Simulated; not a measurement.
# I6Cs2Pt, a composed functional: a self-consistent calculation at fixed positions

Program: an electronic-structure code (development build), plane waves with its own PAW datasets. The cell is strained, with displaced atoms. It was generated, and needn't be a real material.

## Input

Lengths are in Å, energies in eV and positions fractional. Keys for the starting density, mixing and convergence are left out.

```yaml
crystal:
  lattice:
    - [-0.012446, 5.522717, 5.509921]
    - [5.498132, -0.015907, 5.513382]
    - [5.497297, 5.525342, -0.015072]
  atoms:
    - { symbol: I, position: [0.772294, 0.224945, 0.240471] }
    - { symbol: I, position: [0.245336, 0.767911, 0.227436] }
    - { symbol: I, position: [0.240257, 0.762837, 0.771153] }
    - { symbol: I, position: [0.745399, 0.252383, 0.770733] }
    - { symbol: I, position: [0.238071, 0.227887, 0.759594] }
    - { symbol: I, position: [0.751254, 0.769389, 0.247374] }
    - { symbol: Cs, position: [0.24952, 0.239917, 0.253951] }
    - { symbol: Cs, position: [0.756569, 0.760797, 0.74207] }
    - { symbol: Pt, position: [0.017344, 0.986572, 0.988599] }
kpoints:
  mp_grid: { grid: [3, 3, 3], shift: [0.5, 0.5, 0.5] }
magnetization:
  spin_polarized: false
scf:
  occupations: { method: fermi_dirac }
  lower_state_search: "off"
hamiltonian:
  pseudopotentials: { kind: paw }
  xc: { exchange: r2scan, correlation: pbe }
basis:
  ecutwfc: 500
```

## Result

- Free energy: -69079.5261 eV per cell, -7675.5029 eV per atom (its zero depends on the PAW datasets)
- Energy extrapolated to zero smearing: -69079.5244 eV per cell
- Valence electrons: 138
- k-points at the start of the run: 14
- Spin: not polarised

Electrons near each atom are the smooth valence density's integral over a sphere (radii in Å: I 1.40, Cs 1.40, Pt 1.40). The spheres may overlap, only waves up to 11 Å⁻¹ are summed, and the values aren't ionic charges.

| Atom | Electrons |
|---|---|
| I 1 | 15.13 |
| I 2 | 15.15 |
| I 3 | 15.25 |
| I 4 | 15.12 |
| I 5 | 15.17 |
| I 6 | 15.13 |
| Cs 7 | 6.71 |
| Cs 8 | 6.71 |
| Pt 9 | 17.20 |

Long-wave Fourier components of the smooth valence density, as the integral over the cell of the density times exp(-iG·r), in electrons:

| h k l | d, Å | Re | Im |
|---|---|---|---|
| 0 1 0 | 6.380 | 25.6 | 1.36 |
| 0 0 1 | 6.378 | 23.4 | 0.98 |
| 1 0 0 | 6.375 | 20.3 | -1.72 |
| 1 1 1 | 6.355 | 25.1 | 0.63 |
| 1 0 1 | 5.532 | 31.4 | -3.32 |
| 1 1 0 | 5.519 | 31.7 | -2.32 |
| 0 1 1 | 5.504 | 31.4 | 0.17 |
| 0 1 -1 | 3.914 | -1.86 | 2.80 |
| 1 -1 0 | 3.906 | -2.18 | -2.50 |
| 1 0 -1 | 3.901 | -2.51 | -3.38 |
| 2 1 1 | 3.901 | -2.23 | -4.25 |
| 1 1 2 | 3.897 | -1.60 | 3.88 |
| 1 2 1 | 3.893 | -1.40 | -1.32 |
| 1 -1 1 | 3.338 | 12.6 | -2.17 |

This state isn't known to be the ground state.
